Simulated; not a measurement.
# In4S4, a composed functional: a self-consistent calculation at fixed positions

Program: an electronic-structure code (development build), plane waves with its own PAW datasets. The cell is a slab in vacuum. It was generated, and needn't be a real material.

## Input

Lengths are in Å, energies in eV and positions fractional. Keys for the starting density, mixing and convergence are left out.

```yaml
crystal:
  lattice:
    - [4.388209, 0.0, 0.0]
    - [0.134766, 10.385266, 0.0]
    - [0.0, 0.0, 12.578965]
  atoms:
    - { symbol: In, position: [0.115734, 0.095397, 0.219885] }
    - { symbol: In, position: [0.86815, 0.868802, 0.225264] }
    - { symbol: In, position: [0.639839, 0.39037, 0.084205] }
    - { symbol: In, position: [0.41313, 0.632168, 0.072384] }
    - { symbol: S, position: [0.022754, 0.356072, 0.240112] }
    - { symbol: S, position: [0.967435, 0.639431, 0.246748] }
    - { symbol: S, position: [0.533037, 0.138107, 0.0707] }
    - { symbol: S, position: [0.556018, 0.853661, 0.091914] }
kpoints:
  mp_grid: { grid: [4, 2, 1], shift: [0.5, 0.5, 0.0] }
magnetization:
  spin_polarized: false
scf:
  occupations: { method: gaussian, width: 0.0146 }
  lower_state_search: "off"
hamiltonian:
  pseudopotentials: { kind: paw }
  xc: { exchange: { b88: 0.76, slater: 0.24 }, correlation: lda }
basis:
  ecutwfc: 420
```

## Result

- Free energy: -26123.3195 eV per cell, -3265.4149 eV per atom (its zero depends on the PAW datasets)
- Energy extrapolated to zero smearing: -26123.3195 eV per cell
- Valence electrons: 76
- k-points at the start of the run: 4
- Spin: not polarised

Electrons near each atom are the smooth valence density's integral over a sphere (radii in Å: In 1.40, S 1.32). The spheres may overlap, only waves up to 11 Å⁻¹ are summed, and the values aren't ionic charges.

| Atom | Electrons |
|---|---|
| In 1 | 11.38 |
| In 2 | 11.76 |
| In 3 | 11.35 |
| In 4 | 11.41 |
| S 5 | 5.13 |
| S 6 | 5.18 |
| S 7 | 5.14 |
| S 8 | 5.51 |

Long-wave Fourier components of the smooth valence density, as its integral over the cell times exp(-iG·r), in electrons:

| h k l | d, Å | Re | Im |
|---|---|---|---|
| 0 0 1 | 12.579 | 36.7 | -53.5 |
| 0 1 0 | 10.385 | 0.66 | 3.33 |
| 0 1 1 | 8.008 | -3.44 | -4.58 |
| 0 1 -1 | 8.008 | -8.54 | 6.71 |
| 0 0 2 | 6.290 | -13.5 | -35.4 |
| 0 1 2 | 5.380 | -13.4 | 1.70 |
| 0 1 -2 | 5.380 | -15.1 | -3.88 |
| 0 2 0 | 5.193 | 0.13 | 0.33 |
| 0 2 1 | 4.800 | 1.43 | -1.45 |
| 0 2 -1 | 4.800 | -1.93 | -0.37 |
| 1 0 0 | 4.388 | -0.45 | 5.67 |
| 0 0 3 | 4.193 | -8.32 | -2.19 |
| 1 0 1 | 4.143 | -13.0 | -7.18 |
| 1 0 -1 | 4.143 | -20.1 | 14.5 |

This state isn't known to be the ground state.
